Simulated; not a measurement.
# SSm, CAM-B3LYP: a self-consistent calculation at fixed positions

Program: an electronic-structure code (development build), plane waves with its own PAW datasets. The cell is a known structure type with other elements put in, at an estimated volume. It was generated, and needn't be a real material.

## Input

Lengths are in Å, energies in eV and positions fractional. Keys for the starting density, mixing and convergence are left out.

```yaml
crystal:
  lattice:
    - [0.0, 2.872379, 2.872379]
    - [2.872379, 0.0, 2.872379]
    - [2.872379, 2.872379, 0.0]
  atoms:
    - { symbol: S, position: [0.5, 0.5, 0.5] }
    - { symbol: Sm, position: [0.0, 0.0, 0.0], spin: 5.0 }
kpoints:
  mp_grid: { grid: [5, 5, 5], shift: [0, 0, 0] }
magnetization:
  spin_polarized: true
scf:
  occupations: { method: fermi_dirac, width: 0.0326 }
hamiltonian:
  pseudopotentials: { kind: paw }
  xc: cam_b3lyp
basis:
  ecutwfc: 420
```

## Result

- Free energy: -9180.1856 eV per cell, -4590.0928 eV per atom (its zero depends on the PAW datasets)
- Energy extrapolated to zero smearing: -9180.1856 eV per cell
- Valence electrons: 22
- k-points at the start of the run: 10
- Spin: collinear
- Total spin moment of the cell: about 6.0 μB

Electrons near each atom are the smooth valence density's integral over a sphere (radii in Å: S 1.32, Sm 1.40). The spheres may overlap, only waves up to 11 Å⁻¹ are summed, and the values aren't ionic charges. The spin moments are the program's own, from other spheres that don't overlap.

| Atom | Electrons | Spin moment, μB |
|---|---|---|
| S 1 | 5.54 | -0.04 |
| Sm 2 | 13.87 | 5.83 |

Long-wave Fourier components of the smooth valence density, as its integral over the cell times exp(-iG·r), in electrons:

| h k l | d, Å | Re | Im |
|---|---|---|---|
| 0 0 1 | 3.317 | 6.47 | 0.00 |
| 0 1 0 | 3.317 | 6.48 | 0.00 |
| 1 0 0 | 3.317 | 6.47 | 0.00 |
| 1 1 1 | 3.317 | 6.48 | 0.00 |
| 0 1 1 | 2.872 | 11.1 | 0.00 |
| 1 0 1 | 2.872 | 11.1 | 0.00 |
| 1 1 0 | 2.872 | 11.1 | 0.00 |
| 0 1 -1 | 2.031 | 6.27 | 0.00 |
| 1 0 -1 | 2.031 | 6.30 | 0.00 |
| 1 1 2 | 2.031 | 6.27 | 0.00 |
| 1 2 1 | 2.031 | 6.26 | 0.00 |
| 1 -1 0 | 2.031 | 6.27 | 0.00 |
| 2 1 1 | 2.031 | 6.27 | 0.00 |
| 1 1 -1 | 1.732 | 3.72 | 0.00 |

This state isn't known to be the ground state. A hybrid can settle in a wrong state on a partly filled d or f shell, so these values are doubtful.
